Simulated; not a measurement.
# Na8O6Ni2, PBE: a self-consistent calculation at fixed positions

Program: an electronic-structure code (development build), plane waves with its own PAW datasets. The cell is a known structure type with other elements put in, then strained and with its atoms displaced. It was generated, and needn't be a real material.

## Input

Lengths are in Å, energies in eV and positions fractional. Keys for the starting density, mixing and convergence are left out.

```yaml
crystal:
  lattice:
    - [0.013235, 5.581298, 0.006864]
    - [5.335714, -2.777996, 0.009275]
    - [3.191801, -0.00127, -7.205336]
  atoms:
    - { symbol: Na, position: [0.284637, 0.298311, 0.512849] }
    - { symbol: Na, position: [0.965846, 0.294399, 0.025246] }
    - { symbol: O, position: [0.312737, 0.641405, 0.871619] }
    - { symbol: O, position: [0.278999, 0.624745, 0.382238] }
    - { symbol: Na, position: [0.941408, 0.570446, 0.319526] }
    - { symbol: Na, position: [0.608817, 0.532462, 0.848261] }
    - { symbol: Ni, position: [0.661418, 0.043339, 0.704906] }
    - { symbol: Ni, position: [0.335311, 0.993902, 0.230806] }
    - { symbol: O, position: [0.922934, 0.961766, 0.645595] }
    - { symbol: O, position: [0.053338, 0.932399, 0.150696] }
    - { symbol: Na, position: [0.734259, 0.881509, 0.40618] }
    - { symbol: Na, position: [0.141329, 0.857286, 0.922432] }
    - { symbol: O, position: [0.681412, 0.319771, 0.632053] }
    - { symbol: O, position: [0.67357, 0.296613, 0.144899] }
    - { symbol: Na, position: [0.127424, 0.687184, 0.606645] }
    - { symbol: Na, position: [0.569693, 0.70575, 0.108725] }
kpoints:
  mp_grid: { grid: [4, 4, 3], shift: [0.5, 0.5, 0.0] }
magnetization:
  spin_polarized: false
scf:
  occupations: { method: fermi_dirac }
  lower_state_search: "off"
hamiltonian:
  pseudopotentials: { kind: paw }
  xc: pbe
basis:
  ecutwfc: 420
```

## Result

- Free energy: -26972.8889 eV per cell, -1685.8056 eV per atom (its zero depends on the PAW datasets)
- Energy extrapolated to zero smearing: -26972.6914 eV per cell
- Valence electrons: 144
- k-points at the start of the run: 24
- Spin: not polarised

Electrons near each atom are the smooth valence density's integral over a sphere (radii in Å: Na 1.40, O 0.95, Ni 1.38). The spheres may overlap, only waves up to 11 Å⁻¹ are summed, and the values aren't ionic charges.

| Atom | Electrons |
|---|---|
| Na 1 | 9.00 |
| Na 2 | 9.00 |
| O 3 | 5.64 |
| O 4 | 5.71 |
| Na 5 | 9.38 |
| Na 6 | 8.62 |
| Ni 7 | 19.22 |
| Ni 8 | 18.91 |
| O 9 | 5.65 |
| O 10 | 5.84 |
| Na 11 | 8.44 |
| Na 12 | 8.67 |
| O 13 | 5.90 |
| O 14 | 5.65 |
| Na 15 | 8.53 |
| Na 16 | 8.37 |

Long-wave Fourier components of the smooth valence density, as its integral over the cell times exp(-iG·r), in electrons:

| h k l | d, Å | Re | Im |
|---|---|---|---|
| 0 0 1 | 7.213 | -1.88 | -2.89 |
| 0 1 1 | 5.116 | 3.31 | 0.34 |
| 0 1 0 | 4.890 | 16.6 | 14.0 |
| 1 0 0 | 4.859 | -4.72 | 0.97 |
| 1 -1 0 | 4.836 | -17.9 | -3.68 |
| 1 0 1 | 4.460 | -18.8 | -4.96 |
| 1 -1 -1 | 4.453 | 17.4 | -5.41 |
| 1 0 -1 | 3.704 | 15.1 | 1.22 |
| 0 1 2 | 3.701 | -41.2 | -25.5 |
| 1 -1 1 | 3.688 | -14.7 | -5.68 |
| 0 0 2 | 3.606 | -14.0 | -13.2 |
| 0 1 -1 | 3.453 | -7.83 | 4.48 |
| 1 -1 -2 | 3.218 | 22.4 | 7.59 |
| 1 0 2 | 3.217 | 27.0 | -8.26 |

This state isn't known to be the ground state.
